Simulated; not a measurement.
# Pd4Au8, a composed functional: a self-consistent calculation at fixed positions

Program: an electronic-structure code (development build), plane waves with its own PAW datasets. The cell is a slab in vacuum. It was generated, and needn't be a real material.

## Input

Lengths are in Å, energies in eV and positions fractional. Keys for the starting density, mixing and convergence are left out.

```yaml
crystal:
  lattice:
    - [5.967603, 0.0, 0.0]
    - [0.131534, -8.389098, 0.0]
    - [0.0, 0.0, 11.705283]
  atoms:
    - { symbol: Pd, position: [0.009661, 0.299017, 0.209865] }
    - { symbol: Pd, position: [0.505153, 0.066184, 0.040504] }
    - { symbol: Pd, position: [0.997075, 0.799712, 0.215632] }
    - { symbol: Pd, position: [0.495115, 0.557283, 0.04271] }
    - { symbol: Au, position: [0.373118, 0.672018, 0.212378] }
    - { symbol: Au, position: [0.86206, 0.686197, 0.041169] }
    - { symbol: Au, position: [0.623848, 0.31294, 0.120066] }
    - { symbol: Au, position: [0.129225, 0.056883, 0.128844] }
    - { symbol: Au, position: [0.624142, 0.929387, 0.206678] }
    - { symbol: Au, position: [0.126775, 0.432568, 0.04235] }
    - { symbol: Au, position: [0.37725, 0.301585, 0.299119] }
    - { symbol: Au, position: [0.87151, 0.551995, 0.295871] }
kpoints:
  mp_grid: { grid: [3, 2, 1], shift: [0.5, 0.5, 0.0] }
magnetization:
  spin_polarized: false
scf:
  occupations: { method: fermi_dirac, width: 0.1128 }
  lower_state_search: "off"
hamiltonian:
  pseudopotentials: { kind: paw }
  xc: { exchange: { rpw86: 0.56, rpbe: 0.44 }, correlation: pbe }
basis:
  ecutwfc: 420
```

## Result

- Free energy: -133593.7897 eV per cell, -11132.8158 eV per atom (its zero depends on the PAW datasets)
- Energy extrapolated to zero smearing: -133593.6257 eV per cell
- Valence electrons: 224
- k-points at the start of the run: 3
- Spin: not polarised

Electrons near each atom are the smooth valence density's integral over a sphere (radii in Å: Pd 1.40, Au 1.40). The spheres may overlap, only waves up to 11 Å⁻¹ are summed, and the values aren't ionic charges.

| Atom | Electrons |
|---|---|
| Pd 1 | 17.77 |
| Pd 2 | 17.44 |
| Pd 3 | 17.68 |
| Pd 4 | 17.68 |
| Au 5 | 17.97 |
| Au 6 | 17.94 |
| Au 7 | 18.11 |
| Au 8 | 17.98 |
| Au 9 | 17.94 |
| Au 10 | 17.96 |
| Au 11 | 17.81 |
| Au 12 | 17.85 |

Long-wave Fourier components of the smooth valence density, as its integral over the cell times exp(-iG·r), in electrons:

| h k l | d, Å | Re | Im |
|---|---|---|---|
| 0 0 1 | 11.705 | 102 | -149 |
| 0 1 0 | 8.389 | -28.4 | -2.28 |
| 0 1 1 | 6.819 | -8.62 | 12.9 |
| 0 1 -1 | 6.819 | -5.75 | -12.3 |
| 1 0 0 | 5.967 | -1.78 | -0.08 |
| 0 0 2 | 5.853 | -28.2 | -77.5 |
| 1 0 1 | 5.316 | -8.91 | -4.27 |
| 1 0 -1 | 5.316 | -6.70 | 6.80 |
| 1 1 0 | 4.899 | -29.8 | 11.7 |
| 1 -1 0 | 4.827 | 8.26 | -11.8 |
| 0 1 2 | 4.800 | -9.51 | -17.4 |
| 0 1 -2 | 4.800 | -6.38 | 7.51 |
| 1 1 1 | 4.519 | -3.41 | 16.8 |
| 1 1 -1 | 4.519 | -12.1 | -9.31 |

This state isn't known to be the ground state.
